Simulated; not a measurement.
# Sc, PBE: a self-consistent calculation at fixed positions

Program: an electronic-structure code (development build), plane waves with its own PAW datasets. The system is an isolated atom, molecule or cluster in a periodic box.

## Input

Lengths are in Å, energies in eV and positions fractional. Keys for the starting density, mixing and convergence are left out.

```yaml
crystal:
  lattice:
    - [10.375787, 0.0, 0.0]
    - [0.0, 10.911043, 0.0]
    - [0.0, 0.0, 10.402573]
  atoms:
    - { symbol: Sc, position: [0.5, 0.5, 0.5], spin: 1.0 }
kpoints:
  mp_grid: { grid: [1, 1, 1], shift: [0.0, 0.0, 0.0] }
magnetization:
  spin_polarized: true
scf:
  occupations: { method: fermi_dirac, width: 0.0691 }
hamiltonian:
  pseudopotentials: { kind: paw }
  xc: pbe
basis:
  ecutwfc: 420
```

## Result

- Free energy: -2131.7060 eV per cell, -2131.7060 eV per atom (its zero depends on the PAW datasets)
- Energy extrapolated to zero smearing: -2131.6926 eV per cell
- Valence electrons: 11
- k-points at the start of the run: 1 (the crystal's symmetry wasn't imposed)
- Spin: collinear
- Total spin moment of the cell: about 1.0 μB

Electrons near each atom are the smooth valence density's integral over a sphere (radii in Å: Sc 1.40). The spheres may overlap, only waves up to 11 Å⁻¹ are summed, and the values aren't ionic charges. The spin moments are the program's own, from other spheres that don't overlap.

| Atom | Electrons | Spin moment, μB |
|---|---|---|
| Sc 1 | 9.24 | 1.00 |

Long-wave Fourier components of the smooth valence density, as its integral over the cell times exp(-iG·r), in electrons:

| h k l | d, Å | Re | Im |
|---|---|---|---|
| 0 1 0 | 10.911 | -10.3 | 0.00 |
| 0 0 1 | 10.403 | -10.2 | 0.00 |
| 1 0 0 | 10.376 | -10.2 | 0.00 |
| 0 1 1 | 7.529 | 9.68 | 0.00 |
| 0 1 -1 | 7.529 | 9.67 | 0.00 |
| 1 1 0 | 7.519 | 9.67 | 0.00 |
| 1 -1 0 | 7.519 | 9.67 | 0.00 |
| 1 0 1 | 7.346 | 9.61 | 0.00 |
| 1 0 -1 | 7.346 | 9.61 | 0.00 |
| 1 1 1 | 6.094 | -9.12 | 0.00 |
| 1 1 -1 | 6.094 | -9.12 | 0.00 |
| 1 -1 1 | 6.094 | -9.12 | 0.00 |
| 1 -1 -1 | 6.094 | -9.12 | 0.00 |
| 0 2 0 | 5.455 | 8.82 | 0.00 |

This state isn't known to be the ground state.
